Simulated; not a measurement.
# Ni4Sb4Se4, a composed functional: a self-consistent calculation at fixed positions

Program: an electronic-structure code (development build), plane waves with its own PAW datasets. The cell is strained, with displaced atoms. It was generated, and needn't be a real material.

## Input

Lengths are in Å, energies in eV and positions fractional. Keys for the starting density, mixing and convergence are left out.

```yaml
crystal:
  lattice:
    - [5.949853, 0.005259, -0.022037]
    - [0.005259, 6.080891, -0.054014]
    - [-0.022037, -0.054014, 6.057455]
  atoms:
    - { symbol: Ni, position: [0.988225, 0.987029, 0.005053] }
    - { symbol: Ni, position: [0.526867, 0.032925, 0.477636] }
    - { symbol: Ni, position: [0.486878, 0.54563, 0.975275] }
    - { symbol: Ni, position: [0.022722, 0.501527, 0.468424] }
    - { symbol: Sb, position: [0.626955, 0.639938, 0.645487] }
    - { symbol: Sb, position: [0.891587, 0.403068, 0.094494] }
    - { symbol: Sb, position: [0.13141, 0.889801, 0.344741] }
    - { symbol: Sb, position: [0.352871, 0.144589, 0.859992] }
    - { symbol: Se, position: [0.374948, 0.396081, 0.344871] }
    - { symbol: Se, position: [0.140828, 0.608034, 0.872788] }
    - { symbol: Se, position: [0.861969, 0.102539, 0.605375] }
    - { symbol: Se, position: [0.600281, 0.86922, 0.10147] }
kpoints:
  mp_grid: { grid: [3, 3, 3], shift: [0.0, 0.5, 0.0] }
magnetization:
  spin_polarized: false
scf:
  occupations: { method: fermi_dirac }
  lower_state_search: "off"
hamiltonian:
  pseudopotentials: { kind: paw }
  xc:
    exchange: { pbe: { weight: 1.0, kappa: 0.883, mu: 0.1149 } }
    correlation: pbe
basis:
  ecutwfc: 420
```

## Result

- Free energy: -70404.9483 eV per cell, -5867.0790 eV per atom (its zero depends on the PAW datasets)
- Energy extrapolated to zero smearing: -70404.8493 eV per cell
- Valence electrons: 196
- k-points at the start of the run: 14
- Spin: not polarised

Electrons near each atom are the smooth valence density's integral over a sphere (radii in Å: Ni 1.38, Sb 1.40, Se 1.40). The spheres may overlap, only waves up to 11 Å⁻¹ are summed, and the values aren't ionic charges.

| Atom | Electrons |
|---|---|
| Ni 1 | 17.90 |
| Ni 2 | 17.94 |
| Ni 3 | 18.42 |
| Ni 4 | 17.79 |
| Sb 5 | 13.19 |
| Sb 6 | 13.26 |
| Sb 7 | 13.24 |
| Sb 8 | 13.11 |
| Se 9 | 15.08 |
| Se 10 | 15.37 |
| Se 11 | 15.20 |
| Se 12 | 15.22 |

Long-wave Fourier components of the smooth valence density, as its integral over the cell times exp(-iG·r), in electrons:

| h k l | d, Å | Re | Im |
|---|---|---|---|
| 0 1 0 | 6.080 | -1.96 | 5.59 |
| 0 0 1 | 6.057 | 6.16 | -2.67 |
| 1 0 0 | 5.950 | -1.28 | -3.93 |
| 0 1 -1 | 4.330 | -4.44 | 14.1 |
| 1 0 -1 | 4.260 | 3.62 | -2.70 |
| 1 1 0 | 4.256 | -2.03 | 9.96 |
| 0 1 1 | 4.253 | -5.71 | 10.5 |
| 1 -1 0 | 4.249 | 1.96 | 15.2 |
| 1 0 1 | 4.229 | -4.52 | -5.60 |
| 1 1 -1 | 3.511 | 21.7 | -15.7 |
| 1 -1 1 | 3.490 | 24.2 | 7.66 |
| 1 -1 -1 | 3.467 | 30.3 | -1.55 |
| 1 1 1 | 3.454 | 24.6 | -7.41 |
| 0 2 0 | 3.040 | 59.6 | -11.0 |

This state isn't known to be the ground state.
